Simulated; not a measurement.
# CuMg11O12, r2SCAN: a self-consistent calculation at fixed positions

Program: an electronic-structure code (development build), plane waves with its own PAW datasets. The cell is a crystal's, with a point defect. It was generated, and needn't be a real material.

## Input

Lengths are in Å, energies in eV and positions fractional. Keys for the starting density, mixing and convergence are left out.

```yaml
crystal:
  lattice:
    - [0.0, 4.17302407, 4.17302407]
    - [4.17302407, 0.0, 4.17302407]
    - [6.2595361, 6.2595361, 0.0]
  atoms:
    - { symbol: Cu, position: [0.0, 0.0, 0.0], spin: 1.0 }
    - { symbol: Mg, position: [0.0, 0.0, 0.333333333] }
    - { symbol: Mg, position: [0.0, 0.0, 0.666666667] }
    - { symbol: Mg, position: [0.0, 0.5, 0.0] }
    - { symbol: Mg, position: [0.0, 0.5, 0.333333333] }
    - { symbol: Mg, position: [0.0, 0.5, 0.666666667] }
    - { symbol: Mg, position: [0.5, 0.0, 0.0] }
    - { symbol: Mg, position: [0.5, 0.0, 0.333333333] }
    - { symbol: Mg, position: [0.5, 0.0, 0.666666667] }
    - { symbol: Mg, position: [0.5, 0.5, 0.0] }
    - { symbol: Mg, position: [0.5, 0.5, 0.333333333] }
    - { symbol: Mg, position: [0.5, 0.5, 0.666666667] }
    - { symbol: O, position: [0.25, 0.25, 0.166666667] }
    - { symbol: O, position: [0.25, 0.25, 0.5] }
    - { symbol: O, position: [0.251159252, 0.251159252, 0.832560499] }
    - { symbol: O, position: [0.251159252, 0.748840748, 0.167439501] }
    - { symbol: O, position: [0.25, 0.75, 0.5] }
    - { symbol: O, position: [0.251159252, 0.748840748, 0.832560499] }
    - { symbol: O, position: [0.748840748, 0.251159252, 0.167439501] }
    - { symbol: O, position: [0.75, 0.25, 0.5] }
    - { symbol: O, position: [0.748840748, 0.251159252, 0.832560499] }
    - { symbol: O, position: [0.748840748, 0.748840748, 0.167439501] }
    - { symbol: O, position: [0.75, 0.75, 0.5] }
    - { symbol: O, position: [0.75, 0.75, 0.833333333] }
kpoints:
  mp_grid: { grid: [4, 4, 3], shift: [0.5, 0.5, 0.0] }
magnetization:
  spin_polarized: true
scf:
  occupations: { method: fermi_dirac, width: 0.0699 }
hamiltonian:
  pseudopotentials: { kind: paw }
  xc: r2scan
basis:
  ecutwfc: 500
```

## Result

- Free energy: -34679.7086 eV per cell, -1444.9879 eV per atom (its zero depends on the PAW datasets)
- Energy extrapolated to zero smearing: -34679.6773 eV per cell
- Valence electrons: 201
- k-points at the start of the run: 16
- Spin: collinear

Electrons near each atom are the smooth valence density's integral over a sphere (radii in Å: Cu 1.40, Mg 1.40, O 0.95). The spheres may overlap, only waves up to 11 Å⁻¹ are summed, and the values aren't ionic charges. The spin moments are the program's own, from other spheres that don't overlap.

| Atom | Electrons | Spin moment, μB |
|---|---|---|
| Cu 1 | 18.85 | 0.67 |
| Mg 2 | 9.83 | 0.00 |
| Mg 3 | 9.83 | 0.00 |
| Mg 4 | 9.82 | 0.00 |
| Mg 5 | 9.83 | 0.00 |
| Mg 6 | 9.83 | 0.00 |
| Mg 7 | 9.82 | 0.00 |
| Mg 8 | 9.83 | 0.00 |
| Mg 9 | 9.83 | 0.00 |
| Mg 10 | 9.82 | 0.00 |
| Mg 11 | 9.86 | 0.00 |
| Mg 12 | 9.86 | 0.00 |
| O 13 | 5.84 | 0.00 |
| O 14 | 5.84 | 0.00 |
| O 15 | 5.82 | 0.06 |
| O 16 | 5.83 | 0.06 |
| O 17 | 5.85 | 0.00 |
| O 18 | 5.83 | 0.06 |
| O 19 | 5.83 | 0.06 |
| O 20 | 5.85 | 0.00 |
| O 21 | 5.83 | 0.06 |
| O 22 | 5.82 | 0.06 |
| O 23 | 5.84 | 0.00 |
| O 24 | 5.84 | 0.00 |

Long-wave Fourier components of the smooth valence density, as its integral over the cell times exp(-iG·r), in electrons:

| h k l | d, Å | Re | Im |
|---|---|---|---|
| 0 0 1 | 7.228 | 8.58 | 0.00 |
| 1 1 1 | 5.111 | 8.26 | 0.00 |
| 0 1 0 | 4.819 | 8.14 | 0.00 |
| 1 0 0 | 4.819 | 8.14 | 0.00 |
| 0 1 1 | 4.819 | 8.26 | 0.00 |
| 1 0 1 | 4.819 | 8.26 | 0.00 |
| 1 1 0 | 4.173 | 8.13 | 0.00 |
| 1 1 2 | 4.173 | 7.95 | 0.00 |
| 0 0 2 | 3.614 | 7.65 | 0.00 |
| 0 1 -1 | 3.506 | 7.68 | 0.00 |
| 1 0 -1 | 3.506 | 7.68 | 0.00 |
| 0 1 2 | 3.506 | 7.82 | 0.00 |
| 1 0 2 | 3.506 | 7.82 | 0.00 |
| 1 -1 0 | 2.951 | 7.32 | 0.00 |

This state isn't known to be the ground state.
